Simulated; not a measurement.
# Mg2C2Ni6, PBE: a self-consistent calculation at fixed positions

Program: an electronic-structure code (development build), plane waves with its own PAW datasets. The cell is strained, with displaced atoms. It was generated, and needn't be a real material.

## Input

Lengths are in Å, energies in eV and positions fractional. Keys for the starting density, mixing and convergence are left out.

```yaml
crystal:
  lattice:
    - [7.481373, -0.010345, -0.025811]
    - [-0.005172, 3.742011, -0.007506]
    - [-0.012906, -0.007506, 3.739729]
  atoms:
    - { symbol: Mg, position: [0.011668, 0.976814, 0.038074] }
    - { symbol: Mg, position: [0.487375, 0.983311, 0.031584] }
    - { symbol: C, position: [0.227484, 0.485286, 0.485456] }
    - { symbol: C, position: [0.758037, 0.493717, 0.474789] }
    - { symbol: Ni, position: [0.025355, 0.443513, 0.484739] }
    - { symbol: Ni, position: [0.473401, 0.540798, 0.467791] }
    - { symbol: Ni, position: [0.263225, 0.012938, 0.49652] }
    - { symbol: Ni, position: [0.757857, 0.011638, 0.475393] }
    - { symbol: Ni, position: [0.248044, 0.471757, 0.992743] }
    - { symbol: Ni, position: [0.758319, 0.51094, 0.969557] }
kpoints:
  mp_grid: { grid: [3, 5, 5], shift: [0.0, 0.0, 0.0] }
magnetization:
  spin_polarized: false
scf:
  occupations: { method: fermi_dirac }
  lower_state_search: "off"
hamiltonian:
  pseudopotentials: { kind: paw }
  xc: pbe
basis:
  ecutwfc: 420
```

## Result

- Free energy: -39386.7104 eV per cell, -3938.6710 eV per atom (its zero depends on the PAW datasets)
- Energy extrapolated to zero smearing: -39386.6079 eV per cell
- Valence electrons: 136
- k-points at the start of the run: 38
- Spin: not polarised

Electrons near each atom are the smooth valence density's integral over a sphere (radii in Å: Mg 1.40, C 1.06, Ni 1.38). The spheres may overlap, only waves up to 11 Å⁻¹ are summed, and the values aren't ionic charges.

| Atom | Electrons |
|---|---|
| Mg 1 | 9.42 |
| Mg 2 | 9.42 |
| C 3 | 4.94 |
| C 4 | 4.13 |
| Ni 5 | 18.98 |
| Ni 6 | 18.22 |
| Ni 7 | 18.55 |
| Ni 8 | 18.32 |
| Ni 9 | 18.53 |
| Ni 10 | 18.27 |

Long-wave Fourier components of the smooth valence density, as its integral over the cell times exp(-iG·r), in electrons:

| h k l | d, Å | Re | Im |
|---|---|---|---|
| 1 0 0 | 7.481 | 1.24 | -6.93 |
| 0 1 0 | 3.742 | -18.3 | -3.74 |
| 2 0 0 | 3.741 | -21.0 | 4.96 |
| 0 0 1 | 3.740 | -19.8 | -7.67 |
| 1 0 -1 | 3.354 | 1.57 | 2.16 |
| 1 -1 0 | 3.350 | 2.28 | 11.4 |
| 1 1 0 | 3.343 | -5.35 | -5.04 |
| 1 0 1 | 3.336 | -0.35 | 4.57 |
| 2 0 -1 | 2.654 | -7.59 | 4.78 |
| 0 1 -1 | 2.651 | -9.78 | 7.76 |
| 2 -1 0 | 2.649 | -3.59 | -1.59 |
| 2 1 0 | 2.642 | -8.37 | 6.65 |
| 0 1 1 | 2.640 | -9.10 | -0.29 |
| 2 0 1 | 2.636 | -6.72 | -8.74 |

This state isn't known to be the ground state.
